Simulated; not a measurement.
# Ag2As4, r2SCAN: a self-consistent calculation at fixed positions

Program: an electronic-structure code (development build), plane waves with its own PAW datasets. The cell is a known structure type with other elements put in, at an estimated volume, with no exact symmetry. It was generated, and needn't be a real material.

## Input

Lengths are in Å, energies in eV and positions fractional. Keys for the starting density, mixing and convergence are left out.

```yaml
crystal:
  lattice:
    - [-0.04014064, 4.03936503, -0.0395401]
    - [4.07469328, -0.04014064, 0.03810611]
    - [1.9513137, 2.06805645, -6.99322445]
  atoms:
    - { symbol: Ag, position: [0.99705, 0.017194, 0.986389] }
    - { symbol: Ag, position: [0.787114, 0.242766, 0.448149] }
    - { symbol: As, position: [0.41686, 0.385709, 0.192992] }
    - { symbol: As, position: [0.209458, 0.591483, 0.652325] }
    - { symbol: As, position: [0.341006, 0.870895, 0.300288] }
    - { symbol: As, position: [0.520304, 0.614709, 0.858075] }
kpoints:
  mp_grid: { grid: [5, 5, 3], shift: [0.0, 0.5, 0.5] }
magnetization:
  spin_polarized: false
scf:
  occupations: { method: cold, width: 0.04 }
  lower_state_search: "off"
hamiltonian:
  pseudopotentials: { kind: paw }
  xc: r2scan
basis:
  ecutwfc: 500
```

## Result

- Free energy: -34660.9693 eV per cell, -5776.8282 eV per atom (its zero depends on the PAW datasets)
- Energy extrapolated to zero smearing: -34660.9692 eV per cell
- Valence electrons: 98
- k-points at the start of the run: 38
- Spin: not polarised

Electrons near each atom are the smooth valence density's integral over a sphere (radii in Å: Ag 1.40, As 1.40). The spheres may overlap, only waves up to 11 Å⁻¹ are summed, and the values aren't ionic charges.

| Atom | Electrons |
|---|---|
| Ag 1 | 17.99 |
| Ag 2 | 18.02 |
| As 3 | 14.76 |
| As 4 | 14.12 |
| As 5 | 14.67 |
| As 6 | 14.22 |

Long-wave Fourier components of the smooth valence density, as its integral over the cell times exp(-iG·r), in electrons:

| h k l | d, Å | Re | Im |
|---|---|---|---|
| 0 0 1 | 6.991 | 2.11 | -8.03 |
| 0 1 0 | 3.930 | -3.82 | -1.61 |
| 1 0 1 | 3.900 | -1.09 | 4.03 |
| 0 1 1 | 3.892 | -6.22 | -4.80 |
| 1 0 0 | 3.860 | -6.71 | -10.6 |
| 0 0 2 | 3.495 | 1.63 | 10.5 |
| 0 1 -1 | 3.096 | 20.5 | 18.8 |
| 1 0 2 | 3.082 | 10.9 | 18.2 |
| 0 1 2 | 3.039 | 15.4 | -3.38 |
| 1 0 -1 | 3.023 | 2.56 | -12.0 |
| 1 -1 0 | 2.896 | 1.27 | 13.2 |
| 1 1 1 | 2.840 | 0.55 | -3.07 |
| 1 -1 1 | 2.702 | 25.3 | 3.12 |
| 1 -1 -1 | 2.651 | 47.9 | -7.02 |

This state isn't known to be the ground state.
